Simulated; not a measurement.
# As2Cs2H4Ga8, a composed functional: a self-consistent calculation at fixed positions

Program: an electronic-structure code (development build), plane waves with its own PAW datasets. The cell is a known structure type with other elements put in, at an estimated volume. It was generated, and needn't be a real material.

## Input

Lengths are in Å, energies in eV and positions fractional. Keys for the starting density, mixing and convergence are left out.

```yaml
crystal:
  lattice:
    - [0.0, 6.147329, 4.357334]
    - [0.0, -6.147329, 4.357334]
    - [6.375992, 0.0, -4.357334]
  atoms:
    - { symbol: As, position: [0.0, 0.0, 0.0] }
    - { symbol: As, position: [0.75, 0.25, 0.5] }
    - { symbol: Cs, position: [0.4877, 0.4877, 0.0] }
    - { symbol: Cs, position: [0.2377, 0.7377, 0.5] }
    - { symbol: H, position: [0.0057, 0.6463, 0.9194] }
    - { symbol: H, position: [0.7269, 0.0863, 0.0806] }
    - { symbol: H, position: [0.8363, 0.9769, 0.5806] }
    - { symbol: H, position: [0.3963, 0.2557, 0.4194] }
    - { symbol: Ga, position: [0.2167, 0.2729, 0.2388] }
    - { symbol: Ga, position: [0.0341, 0.9779, 0.7612] }
    - { symbol: Ga, position: [0.7279, 0.2841, 0.2612] }
    - { symbol: Ga, position: [0.0229, 0.4667, 0.7388] }
    - { symbol: Ga, position: [0.0244, 0.7852, 0.0554] }
    - { symbol: Ga, position: [0.7298, 0.969, 0.9446] }
    - { symbol: Ga, position: [0.719, 0.9798, 0.4446] }
    - { symbol: Ga, position: [0.5352, 0.2744, 0.5554] }
kpoints:
  mp_grid: { grid: [3, 3, 3], shift: [0.5, 0.5, 0.0] }
magnetization:
  spin_polarized: false
scf:
  occupations: { method: fermi_dirac }
  lower_state_search: "off"
hamiltonian:
  pseudopotentials: { kind: paw }
  xc: { exchange: { b88: 0.27, slater: 0.73 }, correlation: pbe }
basis:
  ecutwfc: 420
```

## Result

- Free energy: -50224.4860 eV per cell, -3139.0304 eV per atom (its zero depends on the PAW datasets)
- Energy extrapolated to zero smearing: -50224.3436 eV per cell
- Valence electrons: 156
- k-points at the start of the run: 8
- Spin: not polarised

Electrons near each atom are the smooth valence density's integral over a sphere (radii in Å: As 1.40, Cs 1.40, H 0.66, Ga 1.40). The spheres may overlap, only waves up to 11 Å⁻¹ are summed, and the values aren't ionic charges.

| Atom | Electrons |
|---|---|
| As 1 | 16.62 |
| As 2 | 16.62 |
| Cs 3 | 6.67 |
| Cs 4 | 6.67 |
| H 5 | 1.04 |
| H 6 | 1.04 |
| H 7 | 1.04 |
| H 8 | 1.04 |
| Ga 9 | 12.76 |
| Ga 10 | 12.76 |
| Ga 11 | 12.76 |
| Ga 12 | 12.76 |
| Ga 13 | 13.45 |
| Ga 14 | 13.45 |
| Ga 15 | 13.45 |
| Ga 16 | 13.45 |

Long-wave Fourier components of the smooth valence density, as its integral over the cell times exp(-iG·r), in electrons:

| h k l | d, Å | Re | Im |
|---|---|---|---|
| 0 1 0 | 6.210 | 27.1 | -28.0 |
| 0 1 -1 | 6.210 | 28.0 | 27.1 |
| 1 0 0 | 6.210 | 28.0 | 27.1 |
| 1 0 -1 | 6.210 | 27.1 | -28.0 |
| 1 -1 1 | 4.425 | 38.7 | 0.00 |
| 1 -1 -1 | 4.425 | 38.7 | 0.00 |
| 0 1 1 | 3.648 | -1.48 | 29.1 |
| 0 1 -2 | 3.648 | 29.1 | 1.48 |
| 1 0 1 | 3.648 | 29.1 | 1.48 |
| 1 0 -2 | 3.648 | -1.48 | 29.1 |
| 1 1 0 | 3.598 | 31.2 | 38.3 |
| 1 1 -2 | 3.598 | 31.2 | 38.3 |
| 1 -2 0 | 3.561 | 29.0 | 2.90 |
| 1 -2 1 | 3.561 | -2.90 | 29.0 |

This state isn't known to be the ground state.
